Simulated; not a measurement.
# Fe2Cr4O8, r2SCAN: a self-consistent calculation at fixed positions

Program: an electronic-structure code (development build), plane waves with its own PAW datasets. The cell is strained, with displaced atoms. It was generated, and needn't be a real material.

## Input

Lengths are in Å, energies in eV and positions fractional. Keys for the starting density, mixing and convergence are left out.

```yaml
crystal:
  lattice:
    - [0.0406, 4.121878, 4.102492]
    - [4.069235, 0.087944, 4.055148]
    - [4.173627, 4.178925, -0.016447]
  atoms:
    - { symbol: Fe, position: [0.112755, 0.099595, 0.154608] }
    - { symbol: Fe, position: [0.899722, 0.81943, 0.893379] }
    - { symbol: Cr, position: [0.512602, 0.495482, 0.556616] }
    - { symbol: Cr, position: [0.997946, 0.484842, 0.542482] }
    - { symbol: Cr, position: [0.53889, 0.488043, 0.005426] }
    - { symbol: Cr, position: [0.513309, 0.00831, 0.482597] }
    - { symbol: O, position: [0.233047, 0.267395, 0.263042] }
    - { symbol: O, position: [0.236782, 0.713651, 0.764175] }
    - { symbol: O, position: [0.315429, 0.244443, 0.646535] }
    - { symbol: O, position: [0.741147, 0.294113, 0.707468] }
    - { symbol: O, position: [0.751015, 0.220414, 0.253049] }
    - { symbol: O, position: [0.700631, 0.78019, 0.744301] }
    - { symbol: O, position: [0.27794, 0.685159, 0.277119] }
    - { symbol: O, position: [0.706987, 0.735915, 0.292223] }
kpoints:
  mp_grid: { grid: [4, 4, 4], shift: [0.5, 0.5, 0.0] }
magnetization:
  spin_polarized: false
scf:
  occupations: { method: gaussian, width: 0.0435 }
  lower_state_search: "off"
hamiltonian:
  pseudopotentials: { kind: paw }
  xc: r2scan
basis:
  ecutwfc: 500
```

## Result

- Free energy: -27043.8740 eV per cell, -1931.7053 eV per atom (its zero depends on the PAW datasets)
- Energy extrapolated to zero smearing: -27043.8678 eV per cell
- Valence electrons: 136
- k-points at the start of the run: 32
- Spin: not polarised

Electrons near each atom are the smooth valence density's integral over a sphere (radii in Å: Fe 1.40, Cr 1.40, O 0.95). The spheres may overlap, only waves up to 11 Å⁻¹ are summed, and the values aren't ionic charges.

| Atom | Electrons |
|---|---|
| Fe 1 | 16.42 |
| Fe 2 | 16.92 |
| Cr 3 | 15.77 |
| Cr 4 | 14.37 |
| Cr 5 | 14.16 |
| Cr 6 | 15.36 |
| O 7 | 5.72 |
| O 8 | 5.95 |
| O 9 | 5.95 |
| O 10 | 6.00 |
| O 11 | 5.89 |
| O 12 | 5.83 |
| O 13 | 5.77 |
| O 14 | 5.82 |

Long-wave Fourier components of the smooth valence density, as the integral over the cell of the density times exp(-iG·r), in electrons:

| h k l | d, Å | Re | Im |
|---|---|---|---|
| 0 0 1 | 4.800 | -10.8 | 1.53 |
| 1 1 1 | 4.774 | 6.16 | -1.05 |
| 1 0 0 | 4.712 | -6.54 | 4.08 |
| 0 1 0 | 4.640 | -9.81 | 1.13 |
| 1 0 1 | 4.104 | 2.44 | 0.43 |
| 0 1 1 | 4.099 | -5.30 | -3.16 |
| 1 1 0 | 4.087 | 0.61 | 0.03 |
| 1 1 2 | 2.953 | -26.0 | -2.74 |
| 1 0 -1 | 2.917 | 24.7 | 4.48 |
| 2 1 1 | 2.908 | -23.0 | 2.01 |
| 0 1 -1 | 2.885 | 21.1 | 17.9 |
| 1 2 1 | 2.871 | -21.2 | -14.8 |
| 1 -1 0 | 2.850 | 20.2 | -4.69 |
| 0 1 2 | 2.505 | -36.5 | 7.94 |

This state isn't known to be the ground state. Spin polarisation was switched off, and a magnetic state may lie much lower.
